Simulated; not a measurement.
# TlBiS2, a composed functional: a self-consistent calculation at fixed positions

Program: an electronic-structure code (development build), plane waves with its own PAW datasets. The cell is disordered. It was generated, and needn't be a real material.

## Input

Lengths are in Å, energies in eV and positions fractional. Keys for the starting density, mixing and convergence are left out.

```yaml
crystal:
  lattice:
    - [5.309716, -0.734114, -0.202999]
    - [0.191568, 5.282633, -0.423072]
    - [0.389676, -0.50105, 4.101952]
  atoms:
    - { symbol: Tl, position: [0.658918, 0.672712, 0.956174] }
    - { symbol: Bi, position: [0.119547, 0.302296, 0.058227] }
    - { symbol: S, position: [0.077962, 0.843767, 0.478029] }
    - { symbol: S, position: [0.582227, 0.097909, 0.566041] }
kpoints:
  mp_grid: { grid: [4, 4, 5], shift: [0.5, 0.0, 0.0] }
magnetization:
  spin_polarized: false
scf:
  occupations: { method: fermi_dirac, width: 0.028 }
  lower_state_search: "off"
hamiltonian:
  pseudopotentials: { kind: paw }
  xc: { exchange: { rpbe: 0.66, rpw86: 0.34 }, correlation: pbe }
basis:
  ecutwfc: 420
```

## Result

- Free energy: -25735.5402 eV per cell, -6433.8850 eV per atom (its zero depends on the PAW datasets)
- Energy extrapolated to zero smearing: -25735.5360 eV per cell
- Valence electrons: 40
- k-points at the start of the run: 40
- Spin: not polarised

Electrons near each atom are the smooth valence density's integral over a sphere (radii in Å: Tl 1.40, Bi 1.40, S 1.32). The spheres may overlap, only waves up to 11 Å⁻¹ are summed, and the values aren't ionic charges.

| Atom | Electrons |
|---|---|
| Tl 1 | 11.17 |
| Bi 2 | 12.52 |
| S 3 | 5.05 |
| S 4 | 5.00 |

Long-wave Fourier components of the smooth valence density, as its integral over the cell times exp(-iG·r), in electrons:

| h k l | d, Å | Re | Im |
|---|---|---|---|
| 1 0 0 | 5.331 | 3.00 | 0.80 |
| 0 1 0 | 5.181 | -2.19 | -0.81 |
| 0 0 1 | 4.064 | 10.7 | -0.17 |
| 1 -1 0 | 3.885 | 9.29 | 5.61 |
| 1 1 0 | 3.567 | -10.5 | -6.73 |
| 0 1 -1 | 3.542 | -6.82 | -3.06 |
| 1 0 1 | 3.320 | -3.03 | -4.09 |
| 1 0 -1 | 3.151 | 5.99 | 5.23 |
| 1 -1 1 | 3.105 | 14.4 | 10.0 |
| 0 1 1 | 2.938 | -11.9 | -1.13 |
| 1 1 -1 | 2.816 | -9.75 | -12.4 |
| 2 0 0 | 2.665 | 0.23 | -15.8 |
| 0 2 0 | 2.591 | -8.63 | -0.77 |
| 1 -1 -1 | 2.583 | 7.73 | 8.25 |

This state isn't known to be the ground state.
